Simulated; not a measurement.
# Sr2GaTaO6, PBE: a self-consistent calculation at fixed positions

Program: an electronic-structure code (development build), plane waves with its own PAW datasets. The cell is strained, with displaced atoms. It was generated, and needn't be a real material.

## Input

Lengths are in Å, energies in eV and positions fractional. Keys for the starting density, mixing and convergence are left out.

```yaml
crystal:
  lattice:
    - [-0.016638, 5.685744, 0.002024]
    - [5.640904, -0.016638, -0.010578]
    - [2.819623, 2.83312, -4.011479]
  atoms:
    - { symbol: Sr, position: [0.739072, 0.230586, 0.537477] }
    - { symbol: Sr, position: [0.236698, 0.753837, 0.509773] }
    - { symbol: Ga, position: [0.008513, 0.002798, 0.98448] }
    - { symbol: Ta, position: [0.496105, 0.50799, 0.029323] }
    - { symbol: O, position: [0.243328, 0.246252, 0.479825] }
    - { symbol: O, position: [0.770638, 0.757253, 0.47845] }
    - { symbol: O, position: [0.238866, 0.272682, 0.986555] }
    - { symbol: O, position: [0.28741, 0.752244, 0.993629] }
    - { symbol: O, position: [0.780701, 0.740654, 0.983168] }
    - { symbol: O, position: [0.716284, 0.232344, 0.012547] }
kpoints:
  mp_grid: { grid: [4, 4, 5], shift: [0.5, 0.0, 0.5] }
magnetization:
  spin_polarized: false
scf:
  occupations: { method: fermi_dirac, width: 0.0147 }
  lower_state_search: "off"
hamiltonian:
  pseudopotentials: { kind: paw }
  xc: pbe
basis:
  ecutwfc: 420
```

## Result

- Free energy: -24219.8609 eV per cell, -2421.9861 eV per atom (its zero depends on the PAW datasets)
- Energy extrapolated to zero smearing: -24219.8609 eV per cell
- Valence electrons: 82
- k-points at the start of the run: 40
- Spin: not polarised

Electrons near each atom are the smooth valence density's integral over a sphere (radii in Å: Sr 1.40, Ga 1.40, Ta 1.40, O 0.95). The spheres may overlap, only waves up to 11 Å⁻¹ are summed, and the values aren't ionic charges.

| Atom | Electrons |
|---|---|
| Sr 1 | 8.03 |
| Sr 2 | 8.02 |
| Ga 3 | 12.58 |
| Ta 4 | 12.34 |
| O 5 | 5.84 |
| O 6 | 5.68 |
| O 7 | 5.69 |
| O 8 | 5.82 |
| O 9 | 5.80 |
| O 10 | 5.72 |

Long-wave Fourier components of the smooth valence density, as its integral over the cell times exp(-iG·r), in electrons:

| h k l | d, Å | Re | Im |
|---|---|---|---|
| 1 0 0 | 4.639 | 1.51 | -0.80 |
| 1 0 1 | 4.636 | -1.06 | 1.91 |
| 0 1 1 | 4.621 | 0.40 | 2.59 |
| 0 1 0 | 4.605 | 2.46 | 0.36 |
| 1 -1 0 | 4.016 | 16.6 | 0.02 |
| 0 0 1 | 4.007 | 16.7 | 0.69 |
| 1 1 1 | 3.993 | 16.1 | -0.15 |
| 2 0 1 | 2.843 | 15.4 | 0.07 |
| 1 -1 -1 | 2.841 | 14.3 | 2.76 |
| 1 -1 1 | 2.832 | 14.2 | -0.68 |
| 1 1 2 | 2.831 | 14.1 | -5.36 |
| 1 1 0 | 2.825 | 14.2 | 2.01 |
| 0 2 1 | 2.820 | 14.4 | -1.43 |
| 2 -1 0 | 2.427 | 9.13 | -1.80 |

This state isn't known to be the ground state.
